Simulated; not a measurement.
# Mn2Fe4O8, PBE: a self-consistent calculation at fixed positions

Program: an electronic-structure code (development build), plane waves with its own PAW datasets. The cell is strained, with displaced atoms. It was generated, and needn't be a real material.

## Input

Lengths are in Å, energies in eV and positions fractional. Keys for the starting density, mixing and convergence are left out.

```yaml
crystal:
  lattice:
    - [0.068466, 4.190807, 4.075948]
    - [4.209507, 0.047013, 4.097401]
    - [4.221587, 4.22434, 0.034933]
  atoms:
    - { symbol: Mn, position: [0.006926, 0.997432, 0.000504] }
    - { symbol: Mn, position: [0.248615, 0.259439, 0.263025] }
    - { symbol: Fe, position: [0.615177, 0.640751, 0.627679] }
    - { symbol: Fe, position: [0.104856, 0.653184, 0.635838] }
    - { symbol: Fe, position: [0.627812, 0.607064, 0.125909] }
    - { symbol: Fe, position: [0.632576, 0.10774, 0.62607] }
    - { symbol: O, position: [0.361374, 0.365925, 0.388882] }
    - { symbol: O, position: [0.39821, 0.868702, 0.867031] }
    - { symbol: O, position: [0.352923, 0.381978, 0.912469] }
    - { symbol: O, position: [0.861767, 0.374266, 0.888252] }
    - { symbol: O, position: [0.883824, 0.364739, 0.393629] }
    - { symbol: O, position: [0.862527, 0.881844, 0.88241] }
    - { symbol: O, position: [0.381018, 0.845466, 0.388701] }
    - { symbol: O, position: [0.870407, 0.892007, 0.367495] }
kpoints:
  mp_grid: { grid: [4, 4, 4], shift: [0.0, 0.5, 0.0] }
magnetization:
  spin_polarized: false
scf:
  occupations: { method: fermi_dirac }
  lower_state_search: "off"
hamiltonian:
  pseudopotentials: { kind: paw }
  xc: pbe
basis:
  ecutwfc: 420
```

## Result

- Free energy: -30252.2850 eV per cell, -2160.8775 eV per atom (its zero depends on the PAW datasets)
- Energy extrapolated to zero smearing: -30251.9349 eV per cell
- Valence electrons: 142
- k-points at the start of the run: 32
- Spin: not polarised

Electrons near each atom are the smooth valence density's integral over a sphere (radii in Å: Mn 1.40, Fe 1.40, O 0.95). The spheres may overlap, only waves up to 11 Å⁻¹ are summed, and the values aren't ionic charges.

| Atom | Electrons |
|---|---|
| Mn 1 | 15.92 |
| Mn 2 | 16.67 |
| Fe 3 | 15.98 |
| Fe 4 | 15.93 |
| Fe 5 | 15.92 |
| Fe 6 | 16.02 |
| O 7 | 5.74 |
| O 8 | 5.72 |
| O 9 | 5.70 |
| O 10 | 5.68 |
| O 11 | 5.70 |
| O 12 | 5.68 |
| O 13 | 5.66 |
| O 14 | 5.71 |

Long-wave Fourier components of the smooth valence density, as the integral over the cell of the density times exp(-iG·r), in electrons:

| h k l | d, Å | Re | Im |
|---|---|---|---|
| 1 1 1 | 4.842 | -3.58 | -7.36 |
| 0 0 1 | 4.787 | -6.75 | 7.27 |
| 0 1 0 | 4.771 | -4.76 | 9.33 |
| 1 0 0 | 4.738 | -5.74 | 7.98 |
| 1 0 1 | 4.184 | -1.57 | 0.42 |
| 0 1 1 | 4.180 | -8.53 | 2.36 |
| 1 1 0 | 4.069 | 0.35 | 0.31 |
| 1 1 2 | 2.986 | 20.4 | -3.77 |
| 1 2 1 | 2.936 | 19.7 | -6.29 |
| 1 -1 0 | 2.929 | 20.7 | 2.86 |
| 2 1 1 | 2.921 | 20.3 | -0.14 |
| 0 1 -1 | 2.912 | 20.4 | -4.71 |
| 1 0 -1 | 2.896 | 20.5 | 0.19 |
| 1 2 2 | 2.538 | 24.5 | -19.4 |

This state isn't known to be the ground state. Spin polarisation was switched off, and a magnetic state may lie much lower.
